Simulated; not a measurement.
# Sc2Co4, a composed functional: a self-consistent calculation at fixed positions

Program: an electronic-structure code (development build), plane waves with its own PAW datasets. The cell is disordered. It was generated, and needn't be a real material.

## Input

Lengths are in Å, energies in eV and positions fractional. Keys for the starting density, mixing and convergence are left out.

```yaml
crystal:
  lattice:
    - [4.332062, -0.305527, -0.126747]
    - [0.846004, 4.032413, 0.240079]
    - [0.162498, -0.494215, 4.635349]
  atoms:
    - { symbol: Sc, position: [0.958582, 0.540618, 0.9745] }
    - { symbol: Sc, position: [0.576983, 0.090402, 0.815287] }
    - { symbol: Co, position: [0.496343, 0.92988, 0.303975] }
    - { symbol: Co, position: [0.083377, 0.049235, 0.582539] }
    - { symbol: Co, position: [0.754944, 0.487294, 0.482422] }
    - { symbol: Co, position: [0.254221, 0.50547, 0.425931] }
kpoints:
  mp_grid: { grid: [4, 5, 4], shift: [0.5, 0.0, 0.0] }
magnetization:
  spin_polarized: false
scf:
  occupations: { method: fermi_dirac }
  lower_state_search: "off"
hamiltonian:
  pseudopotentials: { kind: paw }
  xc:
    exchange: { pbe: { weight: 1.0, kappa: 0.797, mu: 0.1141 } }
    correlation: pbesol
basis:
  ecutwfc: 420
```

## Result

- Free energy: -24571.2160 eV per cell, -4095.2027 eV per atom (its zero depends on the PAW datasets)
- Energy extrapolated to zero smearing: -24571.0460 eV per cell
- Valence electrons: 90
- k-points at the start of the run: 40
- Spin: not polarised

Electrons near each atom are the smooth valence density's integral over a sphere (radii in Å: Sc 1.40, Co 1.39). The spheres may overlap, only waves up to 11 Å⁻¹ are summed, and the values aren't ionic charges.

| Atom | Electrons |
|---|---|
| Sc 1 | 9.86 |
| Sc 2 | 10.08 |
| Co 3 | 17.15 |
| Co 4 | 17.26 |
| Co 5 | 17.47 |
| Co 6 | 17.37 |

Long-wave Fourier components of the smooth valence density, as its integral over the cell times exp(-iG·r), in electrons:

| h k l | d, Å | Re | Im |
|---|---|---|---|
| 0 0 1 | 4.660 | -34.2 | -5.80 |
| 1 0 0 | 4.305 | -1.21 | -1.75 |
| 0 1 0 | 4.087 | -2.91 | -1.17 |
| 1 0 1 | 3.192 | -6.12 | 20.9 |
| 1 1 0 | 3.186 | -11.5 | -9.74 |
| 0 1 -1 | 3.136 | -4.55 | -3.91 |
| 1 0 -1 | 3.133 | 2.99 | -6.25 |
| 0 1 1 | 3.012 | 15.7 | 8.66 |
| 1 -1 0 | 2.783 | -11.7 | -0.96 |
| 1 1 -1 | 2.652 | -10.1 | 2.42 |
| 1 1 1 | 2.608 | -12.2 | 22.1 |
| 1 -1 1 | 2.432 | -1.17 | 8.57 |
| 1 -1 -1 | 2.348 | -20.6 | -10.5 |
| 0 0 2 | 2.330 | 15.1 | 13.4 |

This state isn't known to be the ground state.
